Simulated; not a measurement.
# Pb3Yb, r2SCAN0: a self-consistent calculation at fixed positions

Program: an electronic-structure code (development build), plane waves with its own PAW datasets. The cell is strained, with displaced atoms. It was generated, and needn't be a real material.

## Input

Lengths are in Å, energies in eV and positions fractional. Keys for the starting density, mixing and convergence are left out.

```yaml
crystal:
  lattice:
    - [4.793827, -0.016991, 0.042883]
    - [-0.016991, 4.96544, 0.079663]
    - [0.042883, 0.079663, 4.728768]
  atoms:
    - { symbol: Pb, position: [0.935897, 0.574156, 0.42836] }
    - { symbol: Pb, position: [0.524637, 0.007743, 0.519382] }
    - { symbol: Pb, position: [0.448879, 0.531168, 0.008615] }
    - { symbol: Yb, position: [0.996437, 0.956508, 0.944021] }
kpoints:
  mp_grid: { grid: [2, 2, 2], shift: [0, 0, 0] }
magnetization:
  spin_polarized: false
scf:
  occupations: { method: cold, width: 0.107 }
hamiltonian:
  pseudopotentials: { kind: paw }
  xc: r2scan0
basis:
  ecutwfc: 500
```

## Result

The hybrid ran on the mesh above. Its free energy and density were then corrected to a 4×4×4 mesh, by adding the change that an r2SCAN run showed between the two meshes.

- Free energy: -49555.8203 eV per cell, -12388.9551 eV per atom (its zero depends on the PAW datasets)
- Valence electrons: 66
- k-points at the start of the run: 8
- Spin: not polarised

Electrons near each atom are the smooth valence density's integral over a sphere (radii in Å: Pb 1.40, Yb 1.40). The spheres may overlap, only waves up to 11 Å⁻¹ are summed, and the values aren't ionic charges.

| Atom | Electrons |
|---|---|
| Pb 1 | 12.15 |
| Pb 2 | 12.10 |
| Pb 3 | 12.10 |
| Yb 4 | 22.16 |

Long-wave Fourier components of the smooth valence density, as its integral over the cell times exp(-iG·r), in electrons:

| h k l | d, Å | Re | Im |
|---|---|---|---|
| 0 1 0 | 4.963 | 10.1 | 12.0 |
| 1 0 0 | 4.793 | 9.30 | 2.91 |
| 0 0 1 | 4.726 | 9.43 | 3.04 |
| 0 1 1 | 3.481 | 6.19 | 14.0 |
| 1 -1 0 | 3.461 | 10.6 | -5.92 |
| 1 1 0 | 3.435 | 8.50 | 8.57 |
| 1 0 1 | 3.396 | 10.8 | -4.47 |
| 0 1 -1 | 3.368 | 5.96 | -7.41 |
| 1 0 -1 | 3.335 | 8.76 | -8.59 |
| 1 1 1 | 2.827 | 32.8 | 10.5 |
| 1 -1 -1 | 2.805 | 32.2 | -2.32 |
| 1 -1 1 | 2.779 | 30.2 | 9.71 |
| 1 1 -1 | 2.732 | 34.8 | -3.53 |
| 0 2 0 | 2.482 | 27.4 | 0.03 |

This state isn't known to be the ground state.
